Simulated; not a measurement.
# CdPtC6N6, r2SCAN: a self-consistent calculation at fixed positions

Program: an electronic-structure code (development build), plane waves with its own PAW datasets. The cell matches entry 4100922 of the Crystallography Open Database, at 1.040 times its volume per atom.

## Input

Lengths are in Å, energies in eV and positions fractional. Keys for the starting density, mixing and convergence are left out.

```yaml
crystal:
  lattice:
    - [0.0, 5.5461459, 5.5461459]
    - [5.5461459, 0.0, 5.5461459]
    - [5.5461459, 5.5461459, 0.0]
  atoms:
    - { symbol: Cd, position: [0.5, 0.5, 0.5] }
    - { symbol: Pt, position: [0.0, 0.0, 0.0] }
    - { symbol: C, position: [0.1861, 0.1861, 0.8139] }
    - { symbol: C, position: [0.8139, 0.8139, 0.1861] }
    - { symbol: C, position: [0.8139, 0.1861, 0.1861] }
    - { symbol: C, position: [0.1861, 0.8139, 0.8139] }
    - { symbol: C, position: [0.1861, 0.8139, 0.1861] }
    - { symbol: C, position: [0.8139, 0.1861, 0.8139] }
    - { symbol: "N", position: [0.2857, 0.2857, 0.7143] }
    - { symbol: "N", position: [0.7143, 0.7143, 0.2857] }
    - { symbol: "N", position: [0.7143, 0.2857, 0.2857] }
    - { symbol: "N", position: [0.2857, 0.7143, 0.7143] }
    - { symbol: "N", position: [0.2857, 0.7143, 0.2857] }
    - { symbol: "N", position: [0.7143, 0.2857, 0.7143] }
kpoints:
  mp_grid: { grid: [3, 3, 3], shift: [0.0, 0.0, 0.0] }
magnetization:
  spin_polarized: false
scf:
  occupations: { method: gaussian, width: 0.0427 }
hamiltonian:
  pseudopotentials: { kind: paw }
  xc: r2scan
basis:
  ecutwfc: 500
```

## Result

- Free energy: -24618.3014 eV per cell, -1758.4501 eV per atom (its zero depends on the PAW datasets)
- Energy extrapolated to zero smearing: -24618.3014 eV per cell
- Valence electrons: 92
- k-points at the start of the run: 4
- Spin: not polarised

Electrons near each atom are the smooth valence density's integral over a sphere (radii in Å: Cd 1.40, Pt 1.40, C 1.06, N 1.02). The spheres may overlap, only waves up to 11 Å⁻¹ are summed, and the values aren't ionic charges.

| Atom | Electrons |
|---|---|
| Cd 1 | 18.52 |
| Pt 2 | 17.53 |
| C 3 | 4.86 |
| C 4 | 4.86 |
| C 5 | 4.86 |
| C 6 | 4.86 |
| C 7 | 4.86 |
| C 8 | 4.86 |
| N 9 | 5.46 |
| N 10 | 5.46 |
| N 11 | 5.46 |
| N 12 | 5.46 |
| N 13 | 5.46 |
| N 14 | 5.46 |

Long-wave Fourier components of the smooth valence density, as its integral over the cell times exp(-iG·r), in electrons:

| h k l | d, Å | Re | Im |
|---|---|---|---|
| 0 1 0 | 6.404 | -0.23 | 0.00 |
| 1 0 0 | 6.404 | -0.23 | 0.00 |
| 1 1 1 | 6.404 | -0.23 | 0.00 |
| 0 0 1 | 6.404 | -0.23 | 0.00 |
| 0 1 1 | 5.546 | 51.0 | 0.00 |
| 1 0 1 | 5.546 | 51.0 | 0.00 |
| 1 1 0 | 5.546 | 51.0 | 0.00 |
| 1 2 1 | 3.922 | 19.9 | 0.00 |
| 2 1 1 | 3.922 | 19.9 | 0.00 |
| 0 1 -1 | 3.922 | 19.9 | 0.00 |
| 1 0 -1 | 3.922 | 19.9 | 0.00 |
| 1 1 2 | 3.922 | 19.9 | 0.00 |
| 1 -1 0 | 3.922 | 19.9 | 0.00 |
| 0 1 2 | 3.345 | -2.01 | 0.00 |

This state isn't known to be the ground state.
